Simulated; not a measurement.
# Rh4Te8, PBE: a self-consistent calculation at fixed positions

Program: an electronic-structure code (development build), plane waves with its own PAW datasets. The cell is a known structure type with other elements put in, then strained and with its atoms displaced. It was generated, and needn't be a real material.

## Input

Lengths are in Å, energies in eV and positions fractional. Keys for the starting density, mixing and convergence are left out.

```yaml
crystal:
  lattice:
    - [6.448224, 0.166611, 0.096849]
    - [0.166611, 6.330591, -0.022911]
    - [0.096849, -0.022911, 6.276706]
  atoms:
    - { symbol: Rh, position: [0.990419, 0.978569, 0.999667] }
    - { symbol: Rh, position: [0.480647, 0.967477, 0.491261] }
    - { symbol: Rh, position: [0.498463, 0.516448, 0.95871] }
    - { symbol: Rh, position: [0.01488, 0.506506, 0.52185] }
    - { symbol: Te, position: [0.400465, 0.37427, 0.404551] }
    - { symbol: Te, position: [0.106957, 0.684099, 0.853166] }
    - { symbol: Te, position: [0.91913, 0.10936, 0.617602] }
    - { symbol: Te, position: [0.596073, 0.814339, 0.153519] }
    - { symbol: Te, position: [0.641096, 0.621863, 0.615589] }
    - { symbol: Te, position: [0.900033, 0.378154, 0.134839] }
    - { symbol: Te, position: [0.111277, 0.888527, 0.392728] }
    - { symbol: Te, position: [0.373402, 0.131012, 0.902728] }
kpoints:
  mp_grid: { grid: [3, 3, 3], shift: [0.0, 0.5, 0.5] }
magnetization:
  spin_polarized: false
scf:
  occupations: { method: fermi_dirac }
  lower_state_search: "off"
hamiltonian:
  pseudopotentials: { kind: paw }
  xc: pbe
basis:
  ecutwfc: 420
```

## Result

- Free energy: -81448.7164 eV per cell, -6787.3930 eV per atom (its zero depends on the PAW datasets)
- Energy extrapolated to zero smearing: -81448.5849 eV per cell
- Valence electrons: 196
- k-points at the start of the run: 14
- Spin: not polarised

Electrons near each atom are the smooth valence density's integral over a sphere (radii in Å: Rh 1.40, Te 1.40). The spheres may overlap, only waves up to 11 Å⁻¹ are summed, and the values aren't ionic charges.

| Atom | Electrons |
|---|---|
| Rh 1 | 16.80 |
| Rh 2 | 16.58 |
| Rh 3 | 16.58 |
| Rh 4 | 16.60 |
| Te 5 | 14.20 |
| Te 6 | 14.58 |
| Te 7 | 14.49 |
| Te 8 | 14.38 |
| Te 9 | 14.43 |
| Te 10 | 14.12 |
| Te 11 | 14.56 |
| Te 12 | 14.14 |

Long-wave Fourier components of the smooth valence density, as its integral over the cell times exp(-iG·r), in electrons:

| h k l | d, Å | Re | Im |
|---|---|---|---|
| 1 0 0 | 6.439 | 3.65 | -4.57 |
| 0 1 0 | 6.324 | 0.50 | 12.8 |
| 0 0 1 | 6.274 | -6.33 | 4.47 |
| 1 1 0 | 4.635 | 4.08 | -9.96 |
| 1 0 1 | 4.564 | 1.94 | 5.71 |
| 0 1 -1 | 4.473 | 2.26 | 3.53 |
| 0 1 1 | 4.435 | -0.86 | -2.50 |
| 1 0 -1 | 4.426 | -4.19 | -3.27 |
| 1 -1 0 | 4.398 | 10.6 | -5.93 |
| 1 1 1 | 3.757 | 10.2 | 6.53 |
| 1 1 -1 | 3.700 | 24.0 | -5.64 |
| 1 -1 1 | 3.648 | 22.2 | 0.95 |
| 1 -1 -1 | 3.557 | 10.0 | -6.49 |
| 2 0 0 | 3.220 | 61.4 | 1.02 |

This state isn't known to be the ground state.
